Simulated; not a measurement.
# Ba2VN2, HSE06: a self-consistent calculation at fixed positions

Program: an electronic-structure code (development build), plane waves with its own PAW datasets. The cell is a known structure type with other elements put in, at an estimated volume. It was generated, and needn't be a real material.

## Input

Lengths are in Å, energies in eV and positions fractional. Keys for the starting density, mixing and convergence are left out.

```yaml
crystal:
  lattice:
    - [0.0, 4.154127, 0.0]
    - [4.154127, 0.0, 0.0]
    - [2.077064, 2.077064, -6.530844]
  atoms:
    - { symbol: Ba, position: [0.3443, 0.3443, 0.3114] }
    - { symbol: Ba, position: [0.6557, 0.6557, 0.6886] }
    - { symbol: V, position: [0.0, 0.0, 0.0], spin: 2.0 }
    - { symbol: "N", position: [0.1411, 0.1411, 0.7178] }
    - { symbol: "N", position: [0.8589, 0.8589, 0.2822] }
kpoints:
  mp_grid: { grid: [5, 5, 3], shift: [0, 0, 0] }
magnetization:
  spin_polarized: true
scf:
  occupations: { method: fermi_dirac }
hamiltonian:
  pseudopotentials: { kind: paw }
  xc: hse06
basis:
  ecutwfc: 420
```

## Result

- Free energy: -15590.0653 eV per cell, -3118.0131 eV per atom (its zero depends on the PAW datasets)
- Energy extrapolated to zero smearing: -15590.0511 eV per cell
- Valence electrons: 43
- k-points at the start of the run: 24
- Spin: collinear
- Total spin moment of the cell: about 1.3 μB

Electrons near each atom are the smooth valence density's integral over a sphere (radii in Å: Ba 1.40, V 1.40, N 1.02). The spheres may overlap, only waves up to 11 Å⁻¹ are summed, and the values aren't ionic charges. The spin moments are the program's own, from other spheres that don't overlap.

| Atom | Electrons | Spin moment, μB |
|---|---|---|
| Ba 1 | 7.41 | 0.00 |
| Ba 2 | 7.41 | 0.00 |
| V 3 | 12.61 | 0.92 |
| N 4 | 4.82 | -0.09 |
| N 5 | 4.82 | -0.09 |

Long-wave Fourier components of the smooth valence density, as its integral over the cell times exp(-iG·r), in electrons:

| h k l | d, Å | Re | Im |
|---|---|---|---|
| 0 0 1 | 6.531 | 3.94 | 0.00 |
| 0 1 0 | 3.959 | 9.31 | 0.00 |
| 0 1 1 | 3.959 | 9.31 | 0.00 |
| 1 0 0 | 3.959 | 9.31 | 0.00 |
| 1 0 1 | 3.959 | 9.31 | 0.00 |
| 0 0 2 | 3.265 | -4.14 | 0.00 |
| 0 1 2 | 3.006 | 8.71 | 0.00 |
| 0 1 -1 | 3.006 | 8.71 | 0.00 |
| 1 0 2 | 3.006 | 8.71 | 0.00 |
| 1 0 -1 | 3.006 | 8.71 | 0.00 |
| 1 1 1 | 2.937 | 21.7 | 0.00 |
| 1 -1 0 | 2.937 | 21.7 | 0.00 |
| 1 1 0 | 2.679 | 4.08 | 0.00 |
| 1 1 2 | 2.679 | 4.08 | 0.00 |

A later search on this cell and these settings reached a state 35 meV per atom lower, so the state above isn't the ground state. A hybrid can settle in a wrong state on a partly filled d or f shell, so these values are doubtful.
